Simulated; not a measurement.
# HgAg2Cl6, PBE: a self-consistent calculation at fixed positions

Program: an electronic-structure code (development build), plane waves with its own PAW datasets. The cell is a known structure type with other elements put in, then strained and with its atoms displaced. It was generated, and needn't be a real material.

## Input

Lengths are in Å, energies in eV and positions fractional. Keys for the starting density, mixing and convergence are left out.

```yaml
crystal:
  lattice:
    - [6.985846, -0.122073, 0.24666]
    - [-3.598641, 5.581088, -0.173571]
    - [-3.318888, 1.851834, 5.565869]
  atoms:
    - { symbol: Hg, position: [0.509683, 0.515333, 0.482359] }
    - { symbol: Ag, position: [0.752168, 0.231929, 0.286003] }
    - { symbol: Ag, position: [0.225211, 0.758993, 0.690513] }
    - { symbol: Cl, position: [0.380753, 0.259344, 0.262879] }
    - { symbol: Cl, position: [0.718742, 0.842596, 0.260128] }
    - { symbol: Cl, position: [0.162871, 0.629722, 0.266998] }
    - { symbol: Cl, position: [0.616561, 0.719471, 0.728502] }
    - { symbol: Cl, position: [0.267312, 0.144743, 0.76012] }
    - { symbol: Cl, position: [0.853371, 0.379706, 0.752193] }
kpoints:
  mp_grid: { grid: [3, 4, 3], shift: [0.0, 0.5, 0.5] }
magnetization:
  spin_polarized: false
scf:
  occupations: { method: methfessel_paxton, width: 0.0272 }
  lower_state_search: "off"
hamiltonian:
  pseudopotentials: { kind: paw }
  xc: pbe
basis:
  ecutwfc: 420
```

## Result

- Free energy: -35472.0085 eV per cell, -3941.3343 eV per atom (its zero depends on the PAW datasets)
- Energy extrapolated to zero smearing: -35472.0086 eV per cell
- Valence electrons: 100
- k-points at the start of the run: 18
- Spin: not polarised

Electrons near each atom are the smooth valence density's integral over a sphere (radii in Å: Hg 1.40, Ag 1.40, Cl 1.28). The spheres may overlap, only waves up to 11 Å⁻¹ are summed, and the values aren't ionic charges.

| Atom | Electrons |
|---|---|
| Hg 1 | 19.08 |
| Ag 2 | 17.82 |
| Ag 3 | 17.83 |
| Cl 4 | 6.21 |
| Cl 5 | 6.40 |
| Cl 6 | 6.20 |
| Cl 7 | 6.26 |
| Cl 8 | 6.12 |
| Cl 9 | 6.21 |

Long-wave Fourier components of the smooth valence density, as its integral over the cell times exp(-iG·r), in electrons:

| h k l | d, Å | Re | Im |
|---|---|---|---|
| 0 0 1 | 5.694 | -28.6 | -2.55 |
| 1 0 0 | 5.579 | -17.8 | 0.73 |
| 1 -1 -1 | 5.532 | -15.8 | -0.05 |
| 0 1 0 | 5.274 | -16.7 | 2.06 |
| 1 -1 0 | 5.074 | -10.1 | -1.01 |
| 1 0 -1 | 4.688 | -9.02 | -3.86 |
| 0 1 1 | 4.601 | -8.46 | -4.73 |
| 1 0 1 | 3.526 | 35.6 | 4.90 |
| 2 -1 -1 | 3.484 | 30.0 | -1.30 |
| 0 1 -1 | 3.403 | 34.5 | -4.49 |
| 1 -1 -2 | 3.368 | 33.1 | -4.25 |
| 1 -2 -1 | 3.302 | 29.7 | -0.54 |
| 1 1 0 | 3.206 | 29.4 | -0.40 |
| 2 -1 0 | 3.071 | -34.7 | -0.11 |

This state isn't known to be the ground state.
